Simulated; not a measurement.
# Sc2Co4, a composed functional: a self-consistent calculation at fixed positions

Program: an electronic-structure code (development build), plane waves with its own PAW datasets. The cell is a known structure type with other elements put in, at an estimated volume. It was generated, and needn't be a real material.

## Input

Lengths are in Å, energies in eV and positions fractional. Keys for the starting density, mixing and convergence are left out.

```yaml
crystal:
  lattice:
    - [0.0, 3.543063, 3.543063]
    - [3.543063, 0.0, 3.543063]
    - [3.543063, 3.543063, 0.0]
  atoms:
    - { symbol: Sc, position: [0.0, 0.0, 0.0] }
    - { symbol: Sc, position: [0.25, 0.25, 0.25] }
    - { symbol: Co, position: [0.625, 0.625, 0.625] }
    - { symbol: Co, position: [0.125, 0.625, 0.625] }
    - { symbol: Co, position: [0.625, 0.625, 0.125] }
    - { symbol: Co, position: [0.625, 0.125, 0.625] }
kpoints:
  mp_grid: { grid: [3, 3, 3], shift: [0, 0, 0] }
magnetization:
  spin_polarized: false
scf:
  occupations: { method: fermi_dirac, width: 0.0377 }
hamiltonian:
  pseudopotentials: { kind: paw }
  xc:
    exchange: pbe
    correlation: pbe
    exx: { coeff: 0.196, omega: 0.212 }
basis:
  ecutwfc: 420
```

## Result

The hybrid ran on the mesh above. Its free energy and density were then corrected to a 5×5×5 mesh, by adding the change that a PBE run showed between the two meshes.

- Free energy: -24768.3332 eV per cell, -4128.0555 eV per atom (its zero depends on the PAW datasets)
- Valence electrons: 90
- k-points at the start of the run: 4
- Spin: not polarised

Electrons near each atom are the smooth valence density's integral over a sphere (radii in Å: Sc 1.40, Co 1.39). The spheres may overlap, only waves up to 11 Å⁻¹ are summed, and the values aren't ionic charges.

| Atom | Electrons |
|---|---|
| Sc 1 | 9.35 |
| Sc 2 | 9.35 |
| Co 3 | 16.80 |
| Co 4 | 16.80 |
| Co 5 | 16.80 |
| Co 6 | 16.80 |

Long-wave Fourier components of the smooth valence density, as its integral over the cell times exp(-iG·r), in electrons:

| h k l | d, Å | Re | Im |
|---|---|---|---|
| 0 0 1 | 4.091 | -12.5 | 12.5 |
| 0 1 0 | 4.091 | -12.5 | 12.5 |
| 1 0 0 | 4.091 | -12.5 | 12.5 |
| 1 1 1 | 4.091 | -12.5 | -12.5 |
| 1 2 1 | 2.505 | 10.5 | 0.00 |
| 2 1 1 | 2.505 | 10.5 | 0.00 |
| 0 1 -1 | 2.505 | 10.5 | 0.00 |
| 1 0 -1 | 2.505 | 10.5 | 0.00 |
| 1 1 2 | 2.505 | 10.5 | 0.00 |
| 1 -1 0 | 2.505 | 10.5 | 0.00 |
| 0 1 2 | 2.136 | 18.7 | 18.7 |
| 0 2 1 | 2.136 | 18.7 | 18.7 |
| 1 0 2 | 2.136 | 18.7 | 18.7 |
| 1 1 -1 | 2.136 | 18.7 | -18.7 |

This state isn't known to be the ground state.
